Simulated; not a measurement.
# Ru2O4, PBE: a self-consistent calculation at fixed positions

Program: an electronic-structure code (development build), plane waves with its own PAW datasets. The cell is a known structure type with other elements put in, at an estimated volume. It was generated, and needn't be a real material.

## Input

Lengths are in Å, energies in eV and positions fractional. Keys for the starting density, mixing and convergence are left out.

```yaml
crystal:
  lattice:
    - [4.499274, 0.0, 0.0]
    - [0.0, 4.499274, 0.0]
    - [0.0, 0.0, 3.154515]
  atoms:
    - { symbol: Ru, position: [0.0, 0.0, 0.0] }
    - { symbol: Ru, position: [0.5, 0.5, 0.5] }
    - { symbol: O, position: [0.3077, 0.3077, 0.0] }
    - { symbol: O, position: [0.1923, 0.8077, 0.5] }
    - { symbol: O, position: [0.6923, 0.6923, 0.0] }
    - { symbol: O, position: [0.8077, 0.1923, 0.5] }
kpoints:
  mp_grid: { grid: [4, 4, 6], shift: [0.0, 0.0, 0.0] }
magnetization:
  spin_polarized: false
scf:
  occupations: { method: fermi_dirac }
  lower_state_search: "off"
hamiltonian:
  pseudopotentials: { kind: paw }
  xc: pbe
basis:
  ecutwfc: 420
```

## Result

- Free energy: -14023.4307 eV per cell, -2337.2385 eV per atom (its zero depends on the PAW datasets)
- Energy extrapolated to zero smearing: -14023.3674 eV per cell
- Valence electrons: 56
- k-points at the start of the run: 24
- Spin: not polarised

Electrons near each atom are the smooth valence density's integral over a sphere (radii in Å: Ru 1.40, O 0.95). The spheres may overlap, only waves up to 11 Å⁻¹ are summed, and the values aren't ionic charges.

| Atom | Electrons |
|---|---|
| Ru 1 | 15.75 |
| Ru 2 | 15.75 |
| O 3 | 5.71 |
| O 4 | 5.71 |
| O 5 | 5.71 |
| O 6 | 5.71 |

Long-wave Fourier components of the smooth valence density, as its integral over the cell times exp(-iG·r), in electrons:

| h k l | d, Å | Re | Im |
|---|---|---|---|
| 1 1 0 | 3.182 | 22.2 | 0.00 |
| 1 -1 0 | 3.182 | 22.2 | 0.00 |
| 0 1 1 | 2.583 | 10.8 | 0.00 |
| 0 1 -1 | 2.583 | 10.8 | 0.00 |
| 1 0 1 | 2.583 | 10.8 | 0.00 |
| 1 0 -1 | 2.583 | 10.8 | 0.00 |
| 0 2 0 | 2.250 | 3.54 | 0.00 |
| 2 0 0 | 2.250 | 3.54 | 0.00 |
| 1 1 1 | 2.240 | -11.9 | 0.00 |
| 1 1 -1 | 2.240 | -11.9 | 0.00 |
| 1 -1 1 | 2.240 | 11.9 | 0.00 |
| 1 -1 -1 | 2.240 | 11.9 | 0.00 |
| 1 2 0 | 2.012 | 7.57 | 0.00 |
| 1 -2 0 | 2.012 | -7.57 | 0.00 |

This state isn't known to be the ground state.
